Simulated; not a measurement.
# Pr4In2Zn10, r2SCAN: a self-consistent calculation at fixed positions

Program: an electronic-structure code (development build), plane waves with its own PAW datasets. The cell is a known structure type with other elements put in, at an estimated volume. It was generated, and needn't be a real material.

## Input

Lengths are in Å, energies in eV and positions fractional. Keys for the starting density, mixing and convergence are left out.

```yaml
crystal:
  lattice:
    - [4.418175, 0.0, 0.0]
    - [2.209088, -8.175737, 0.0]
    - [0.0, 0.0, -8.958266]
  atoms:
    - { symbol: Pr, position: [0.79501, 0.40998, 0.75] }
    - { symbol: Pr, position: [0.20499, 0.59002, 0.25] }
    - { symbol: Pr, position: [0.0, 0.0, 0.0] }
    - { symbol: Pr, position: [0.0, 0.0, 0.5] }
    - { symbol: In, position: [0.44456, 0.11088, 0.75] }
    - { symbol: In, position: [0.55544, 0.88912, 0.25] }
    - { symbol: Zn, position: [0.18568, 0.62864, 0.89143] }
    - { symbol: Zn, position: [0.81432, 0.37136, 0.39143] }
    - { symbol: Zn, position: [0.81432, 0.37136, 0.10857] }
    - { symbol: Zn, position: [0.18568, 0.62864, 0.60857] }
    - { symbol: Zn, position: [0.34375, 0.3125, 0.98334] }
    - { symbol: Zn, position: [0.65625, 0.6875, 0.48334] }
    - { symbol: Zn, position: [0.65625, 0.6875, 0.01666] }
    - { symbol: Zn, position: [0.34375, 0.3125, 0.51666] }
    - { symbol: Zn, position: [0.6043, 0.7914, 0.75] }
    - { symbol: Zn, position: [0.3957, 0.2086, 0.25] }
kpoints:
  mp_grid: { grid: [4, 3, 2], shift: [0.5, 0.0, 0.0] }
magnetization:
  spin_polarized: false
scf:
  occupations: { method: fermi_dirac }
  lower_state_search: standard
hamiltonian:
  pseudopotentials: { kind: paw }
  xc: r2scan
basis:
  ecutwfc: 500
```

## Result

- Free energy: -72276.2912 eV per cell, -4517.2682 eV per atom (its zero depends on the PAW datasets)
- Energy extrapolated to zero smearing: -72275.6359 eV per cell
- Valence electrons: 198
- k-points at the start of the run: 12
- Spin: not polarised

Electrons near each atom are the smooth valence density's integral over a sphere (radii in Å: Pr 1.40, In 1.40, Zn 1.40). The spheres may overlap, only waves up to 11 Å⁻¹ are summed, and the values aren't ionic charges.

| Atom | Electrons |
|---|---|
| Pr 1 | 10.48 |
| Pr 2 | 10.48 |
| Pr 3 | 10.34 |
| Pr 4 | 10.34 |
| In 5 | 11.71 |
| In 6 | 11.71 |
| Zn 7 | 11.45 |
| Zn 8 | 11.45 |
| Zn 9 | 11.45 |
| Zn 10 | 11.45 |
| Zn 11 | 11.48 |
| Zn 12 | 11.48 |
| Zn 13 | 11.48 |
| Zn 14 | 11.48 |
| Zn 15 | 11.34 |
| Zn 16 | 11.34 |

Long-wave Fourier components of the smooth valence density, as its integral over the cell times exp(-iG·r), in electrons:

| h k l | d, Å | Re | Im |
|---|---|---|---|
| 0 1 0 | 8.176 | -21.1 | 0.00 |
| 0 1 1 | 6.039 | -11.2 | 0.00 |
| 0 1 -1 | 6.039 | 11.2 | 0.00 |
| 0 0 2 | 4.479 | 7.49 | 0.00 |
| 1 0 0 | 4.265 | -19.5 | 0.00 |
| 1 1 0 | 4.265 | -19.5 | 0.00 |
| 0 2 0 | 4.088 | -20.5 | 0.00 |
| 0 1 2 | 3.928 | -11.0 | 0.00 |
| 0 1 -2 | 3.928 | -11.0 | 0.00 |
| 1 0 1 | 3.851 | 5.75 | 0.00 |
| 1 0 -1 | 3.851 | -5.75 | 0.00 |
| 1 1 1 | 3.851 | -5.75 | 0.00 |
| 1 1 -1 | 3.851 | 5.75 | 0.00 |
| 0 2 1 | 3.719 | 16.3 | 0.00 |

This state isn't known to be the ground state.
